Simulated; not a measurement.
# FeF6Rb2Na, PBE: a self-consistent calculation at fixed positions

Program: an electronic-structure code (development build), plane waves with its own PAW datasets. The cell is strained, with displaced atoms. It was generated, and needn't be a real material.

## Input

Lengths are in Å, energies in eV and positions fractional. Keys for the starting density, mixing and convergence are left out.

```yaml
crystal:
  lattice:
    - [0.132486, 4.384314, 4.206774]
    - [4.349605, 0.148143, 4.191117]
    - [4.399793, 4.418845, 0.097955]
  atoms:
    - { symbol: Fe, position: [0.018648, 0.979941, 0.977106] }
    - { symbol: F, position: [0.783619, 0.238905, 0.237475] }
    - { symbol: F, position: [0.213302, 0.756999, 0.233229] }
    - { symbol: F, position: [0.217627, 0.782878, 0.770802] }
    - { symbol: F, position: [0.786969, 0.213808, 0.761983] }
    - { symbol: F, position: [0.197425, 0.237848, 0.789319] }
    - { symbol: F, position: [0.772061, 0.790592, 0.213671] }
    - { symbol: Rb, position: [0.248684, 0.235719, 0.258235] }
    - { symbol: Rb, position: [0.769946, 0.740906, 0.748766] }
    - { symbol: Na, position: [0.498848, 0.519408, 0.487337] }
kpoints:
  mp_grid: { grid: [4, 4, 4], shift: [0.5, 0.5, 0.5] }
magnetization:
  spin_polarized: false
scf:
  occupations: { method: fermi_dirac }
  lower_state_search: "off"
hamiltonian:
  pseudopotentials: { kind: paw }
  xc: pbe
basis:
  ecutwfc: 420
```

## Result

- Free energy: -17359.3584 eV per cell, -1735.9358 eV per atom (its zero depends on the PAW datasets)
- Energy extrapolated to zero smearing: -17359.2271 eV per cell
- Valence electrons: 85
- k-points at the start of the run: 32
- Spin: not polarised

Electrons near each atom are the smooth valence density's integral over a sphere (radii in Å: Fe 1.40, F 0.96, Rb 1.40, Na 1.40). The spheres may overlap, only waves up to 11 Å⁻¹ are summed, and the values aren't ionic charges.

| Atom | Electrons |
|---|---|
| Fe 1 | 16.91 |
| F 2 | 6.67 |
| F 3 | 6.69 |
| F 4 | 6.76 |
| F 5 | 6.69 |
| F 6 | 6.72 |
| F 7 | 6.73 |
| Rb 8 | 7.47 |
| Rb 9 | 7.47 |
| Na 10 | 8.34 |

Long-wave Fourier components of the smooth valence density, as its integral over the cell times exp(-iG·r), in electrons:

| h k l | d, Å | Re | Im |
|---|---|---|---|
| 1 1 1 | 5.063 | 10.1 | 2.44 |
| 0 0 1 | 4.908 | 11.0 | 1.19 |
| 1 0 0 | 4.862 | 15.3 | -1.31 |
| 0 1 0 | 4.838 | 11.7 | 2.38 |
| 1 0 1 | 4.324 | 21.8 | 2.49 |
| 0 1 1 | 4.305 | 21.1 | 3.86 |
| 1 1 0 | 4.148 | 22.1 | -0.76 |
| 1 1 2 | 3.117 | 15.8 | 3.37 |
| 2 1 1 | 3.033 | 17.0 | -3.49 |
| 1 2 1 | 3.015 | 15.4 | 7.59 |
| 1 -1 0 | 2.989 | 15.9 | -0.66 |
| 1 0 -1 | 2.960 | 16.2 | -5.12 |
| 0 1 -1 | 2.955 | 16.0 | -1.22 |
| 2 1 2 | 2.651 | 0.58 | 1.11 |

This state isn't known to be the ground state.
